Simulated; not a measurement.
# Br6V2, PBE with spin-orbit coupling: a self-consistent calculation at fixed positions

Program: an electronic-structure code (development build), plane waves with its own PAW datasets. The cell is a known structure type with other elements put in, then strained and with its atoms displaced. It was generated, and needn't be a real material.

## Input

Lengths are in Å, energies in eV and positions fractional. Keys for the starting density, mixing and convergence are left out.

```yaml
crystal:
  lattice:
    - [6.26083, 0.078985, -0.021311]
    - [3.194489, 5.564967, -0.117057]
    - [3.114697, 1.760535, 6.109621]
  atoms:
    - { symbol: Br, position: [0.101546, 0.931223, 0.74489] }
    - { symbol: Br, position: [0.925946, 0.05177, 0.275296] }
    - { symbol: Br, position: [0.302993, 0.430805, 0.226478] }
    - { symbol: Br, position: [0.732064, 0.569538, 0.793346] }
    - { symbol: V, position: [0.314592, 0.816015, 0.029191], spin: 2, spin_axis: [0.43992, 0.24866, 0.86292] }
    - { symbol: V, position: [0.663905, 0.179542, 0.989123], spin: -2, spin_axis: [0.43992, 0.24866, 0.86292] }
    - { symbol: Br, position: [0.584021, 0.725453, 0.270497] }
    - { symbol: Br, position: [0.416663, 0.203002, 0.762312] }
kpoints:
  mp_grid: { grid: [4, 4, 3], shift: [0.5, 0.0, 0.0] }
magnetization:
  noncollinear: true
  spin_orbit: true
scf:
  occupations: { method: fermi_dirac }
hamiltonian:
  pseudopotentials: { kind: paw_fr }
  xc: pbe
basis:
  ecutwfc: 420
```

## Result

- Free energy: -22532.6037 eV per cell, -2816.5755 eV per atom (its zero depends on the PAW datasets)
- Energy extrapolated to zero smearing: -22532.4940 eV per cell
- Valence electrons: 68
- k-points at the start of the run: 48
- Spin: spinor wavefunctions
- Total spin moment of the cell: about (-0.4, 3.4, 2.0) μB

Electrons near each atom are the smooth valence density's integral over a sphere (radii in Å: Br 1.40, V 1.40). The spheres may overlap, only waves up to 11 Å⁻¹ are summed, and the values aren't ionic charges. The spin moments are the program's own, under a smooth weight round each atom that overlaps its neighbours', so an atom can show some of a neighbour's spin and they needn't add up to the total.

| Atom | Electrons | Spin moment (x, y, z), μB |
|---|---|---|
| Br 1 | 6.09 | 0.00, -0.01, 0.00 |
| Br 2 | 6.09 | 0.00, -0.01, -0.01 |
| Br 3 | 6.24 | 0.00, 0.01, 0.01 |
| Br 4 | 6.14 | 0.00, -0.01, 0.00 |
| V 5 | 12.21 | -0.17, 1.39, 0.82 |
| V 6 | 11.95 | -0.21, 1.58, 0.96 |
| Br 7 | 6.05 | 0.00, -0.02, -0.01 |
| Br 8 | 6.08 | 0.00, -0.01, -0.01 |

Long-wave Fourier components of the smooth valence density, as its integral over the cell times exp(-iG·r), in electrons:

| h k l | d, Å | Re | Im |
|---|---|---|---|
| 0 0 1 | 6.152 | 23.5 | -1.34 |
| 0 1 0 | 5.347 | 10.0 | 0.90 |
| 1 1 1 | 5.234 | 12.8 | -2.45 |
| 1 0 0 | 5.158 | -12.3 | -1.12 |
| 1 1 0 | 4.783 | 15.2 | -0.34 |
| 1 0 1 | 4.678 | -11.9 | 0.36 |
| 0 1 1 | 4.659 | 10.3 | 1.06 |
| 0 1 -1 | 3.610 | 1.98 | -1.69 |
| 1 1 2 | 3.489 | 8.67 | -0.01 |
| 1 0 -1 | 3.486 | -7.37 | -1.36 |
| 1 2 1 | 3.207 | 7.37 | 0.06 |
| 1 -1 0 | 3.140 | -6.99 | -2.46 |
| 2 1 1 | 3.130 | -9.74 | -2.23 |
| 1 1 -1 | 3.104 | 9.25 | 3.55 |

This state isn't known to be the ground state.
